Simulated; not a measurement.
# Ru2Zn6, a composed functional: a self-consistent calculation at fixed positions

Program: an electronic-structure code (development build), plane waves with its own PAW datasets. The cell is strained, with displaced atoms. It was generated, and needn't be a real material.

## Input

Lengths are in Å, energies in eV and positions fractional. Keys for the starting density, mixing and convergence are left out.

```yaml
crystal:
  lattice:
    - [-0.000968, 3.848851, -0.005164]
    - [3.861174, -0.000968, -0.003562]
    - [1.937452, 1.934595, -7.947094]
  atoms:
    - { symbol: Ru, position: [0.131676, 0.119261, 0.770996] }
    - { symbol: Ru, position: [0.934214, 0.937265, 0.234185] }
    - { symbol: Zn, position: [0.50809, 0.948406, 0.016026] }
    - { symbol: Zn, position: [0.028974, 0.523243, 0.999662] }
    - { symbol: Zn, position: [0.856746, 0.2441, 0.473638] }
    - { symbol: Zn, position: [0.282465, 0.736946, 0.48375] }
    - { symbol: Zn, position: [0.655284, 0.671727, 0.762568] }
    - { symbol: Zn, position: [0.378656, 0.389287, 0.283491] }
kpoints:
  mp_grid: { grid: [3, 3, 1], shift: [0, 0, 0] }
magnetization:
  spin_polarized: false
scf:
  occupations: { method: fermi_dirac }
hamiltonian:
  pseudopotentials: { kind: paw }
  xc: { exchange: pbesol, correlation: pbesol, exx: { coeff: 0.376 } }
basis:
  ecutwfc: 420
```

## Result

The hybrid ran on the mesh above. Its free energy and density were then corrected to a 5×5×3 mesh, by adding the change that a PBEsol run showed between the two meshes.

- Free energy: -31473.3955 eV per cell, -3934.1744 eV per atom (its zero depends on the PAW datasets)
- Valence electrons: 104
- k-points at the start of the run: 5
- Spin: not polarised

Electrons near each atom are the smooth valence density's integral over a sphere (radii in Å: Ru 1.40, Zn 1.40). The spheres may overlap, only waves up to 11 Å⁻¹ are summed, and the values aren't ionic charges.

| Atom | Electrons |
|---|---|
| Ru 1 | 15.05 |
| Ru 2 | 15.21 |
| Zn 3 | 11.51 |
| Zn 4 | 11.52 |
| Zn 5 | 11.51 |
| Zn 6 | 11.37 |
| Zn 7 | 11.34 |
| Zn 8 | 11.60 |

Long-wave Fourier components of the smooth valence density, as the integral over the cell of the density times exp(-iG·r), in electrons:

| h k l | d, Å | Re | Im |
|---|---|---|---|
| 0 0 1 | 7.943 | 2.09 | -4.01 |
| 0 0 2 | 3.971 | -3.99 | 9.44 |
| 0 1 1 | 3.753 | 1.10 | 5.15 |
| 0 1 0 | 3.750 | 6.73 | 3.17 |
| 1 0 1 | 3.743 | -1.66 | 0.76 |
| 1 0 0 | 3.738 | 10.2 | -5.64 |
| 0 1 2 | 3.123 | -1.86 | -0.39 |
| 1 0 2 | 3.117 | 1.97 | -1.68 |
| 0 1 -1 | 3.117 | 5.66 | 5.53 |
| 1 0 -1 | 3.109 | 0.47 | 2.85 |
| 1 -1 0 | 2.727 | 4.21 | 11.6 |
| 1 1 1 | 2.725 | -0.78 | -8.43 |
| 0 0 3 | 2.648 | -2.04 | -9.40 |
| 1 1 2 | 2.580 | -1.56 | 0.80 |

This state isn't known to be the ground state.
